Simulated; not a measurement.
# H2Y2C, r2SCAN: a self-consistent calculation at fixed positions

Program: an electronic-structure code (development build), plane waves with its own PAW datasets. The cell is disordered. It was generated, and needn't be a real material.

## Input

Lengths are in Å, energies in eV and positions fractional. Keys for the starting density, mixing and convergence are left out.

```yaml
crystal:
  lattice:
    - [3.418535, 0.607157, -0.125103]
    - [-0.628905, 4.453151, 0.344083]
    - [0.112033, 0.72984, 4.790019]
  atoms:
    - { symbol: H, position: [0.721273, 0.89377, 0.501096] }
    - { symbol: H, position: [0.463041, 0.873387, 0.273112] }
    - { symbol: "Y", position: [0.004866, 0.535543, 0.273754] }
    - { symbol: "Y", position: [0.669713, 0.142392, 0.855563] }
    - { symbol: C, position: [0.210299, 0.920751, 0.560461] }
kpoints:
  mp_grid: { grid: [5, 4, 4], shift: [0.5, 0.0, 0.5] }
magnetization:
  spin_polarized: false
scf:
  occupations: { method: fermi_dirac }
  lower_state_search: "off"
hamiltonian:
  pseudopotentials: { kind: paw }
  xc: r2scan
basis:
  ecutwfc: 500
```

## Result

- Free energy: -7999.3320 eV per cell, -1599.8664 eV per atom (its zero depends on the PAW datasets)
- Energy extrapolated to zero smearing: -7999.2657 eV per cell
- Valence electrons: 28
- k-points at the start of the run: 40
- Spin: not polarised

Electrons near each atom are the smooth valence density's integral over a sphere (radii in Å: H 0.66, Y 1.40, C 1.06). The spheres may overlap, only waves up to 11 Å⁻¹ are summed, and the values aren't ionic charges.

| Atom | Electrons |
|---|---|
| H 1 | 0.57 |
| H 2 | 0.64 |
| Y 3 | 8.95 |
| Y 4 | 8.97 |
| C 5 | 3.41 |

Long-wave Fourier components of the smooth valence density, as its integral over the cell times exp(-iG·r), in electrons:

| h k l | d, Å | Re | Im |
|---|---|---|---|
| 0 0 1 | 4.727 | -0.29 | -1.18 |
| 0 1 0 | 4.397 | 1.43 | -1.46 |
| 0 1 1 | 3.645 | 5.83 | 4.75 |
| 1 0 0 | 3.472 | 2.87 | 2.87 |
| 0 1 -1 | 2.915 | -4.05 | -11.7 |
| 1 0 1 | 2.807 | -5.40 | -1.75 |
| 1 0 -1 | 2.790 | 0.21 | 9.68 |
| 1 1 0 | 2.766 | -2.15 | 3.92 |
| 1 -1 0 | 2.686 | -9.68 | -1.16 |
| 1 1 1 | 2.553 | -1.16 | 9.33 |
| 1 -1 -1 | 2.477 | -1.26 | 0.66 |
| 0 0 2 | 2.363 | -3.53 | 3.79 |
| 0 1 2 | 2.304 | 6.84 | 0.58 |
| 1 1 -1 | 2.251 | 2.56 | -2.55 |

This state isn't known to be the ground state.
